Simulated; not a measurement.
# Pt3Ho, a composed functional: a self-consistent calculation at fixed positions

Program: an electronic-structure code (development build), plane waves with its own PAW datasets. The cell is a known structure type with other elements put in, at an estimated volume. It was generated, and needn't be a real material.

## Input

Lengths are in Å, energies in eV and positions fractional. Keys for the starting density, mixing and convergence are left out.

```yaml
crystal:
  lattice:
    - [4.009898, 0.0, 0.0]
    - [0.0, 4.009898, 0.0]
    - [0.0, 0.0, 4.009898]
  atoms:
    - { symbol: Pt, position: [0.0, 0.5, 0.5] }
    - { symbol: Pt, position: [0.5, 0.0, 0.5] }
    - { symbol: Pt, position: [0.5, 0.5, 0.0] }
    - { symbol: Ho, position: [0.0, 0.0, 0.0] }
kpoints:
  mp_grid: { grid: [3, 3, 3], shift: [0, 0, 0] }
magnetization:
  spin_polarized: false
scf:
  occupations: { method: fermi_dirac }
hamiltonian:
  pseudopotentials: { kind: paw }
  xc:
    exchange: pbe
    correlation: pbe
    exx: { coeff: 0.148, omega: 0.203 }
basis:
  ecutwfc: 420
```

## Result

The hybrid ran on the mesh above. Its free energy and density were then corrected to a 5×5×5 mesh, by adding the change that a PBE run showed between the two meshes.

- Free energy: -48891.4253 eV per cell, -12222.8563 eV per atom (its zero depends on the PAW datasets)
- Valence electrons: 75
- Spin: not polarised

Electrons near each atom are the smooth valence density's integral over a sphere (radii in Å: Pt 1.40, Ho 1.40). The spheres may overlap, only waves up to 11 Å⁻¹ are summed, and the values aren't ionic charges.

| Atom | Electrons |
|---|---|
| Pt 1 | 17.13 |
| Pt 2 | 17.14 |
| Pt 3 | 17.13 |
| Ho 4 | 19.23 |

Long-wave Fourier components of the smooth valence density, as its integral over the cell times exp(-iG·r), in electrons:

| h k l | d, Å | Re | Im |
|---|---|---|---|
| 0 0 1 | 4.010 | 2.55 | 0.00 |
| 0 1 0 | 4.010 | 2.55 | 0.00 |
| 1 0 0 | 4.010 | 2.55 | 0.00 |
| 0 1 1 | 2.835 | 2.67 | 0.00 |
| 0 1 -1 | 2.835 | 2.67 | 0.00 |
| 1 0 1 | 2.835 | 2.66 | 0.00 |
| 1 0 -1 | 2.835 | 2.64 | 0.00 |
| 1 1 0 | 2.835 | 2.67 | 0.00 |
| 1 -1 0 | 2.835 | 2.67 | 0.00 |
| 1 1 1 | 2.315 | 34.9 | 0.00 |
| 1 1 -1 | 2.315 | 34.9 | 0.00 |
| 1 -1 1 | 2.315 | 34.9 | 0.00 |
| 1 -1 -1 | 2.315 | 34.9 | 0.00 |
| 0 0 2 | 2.005 | 28.5 | 0.00 |

This state isn't known to be the ground state.
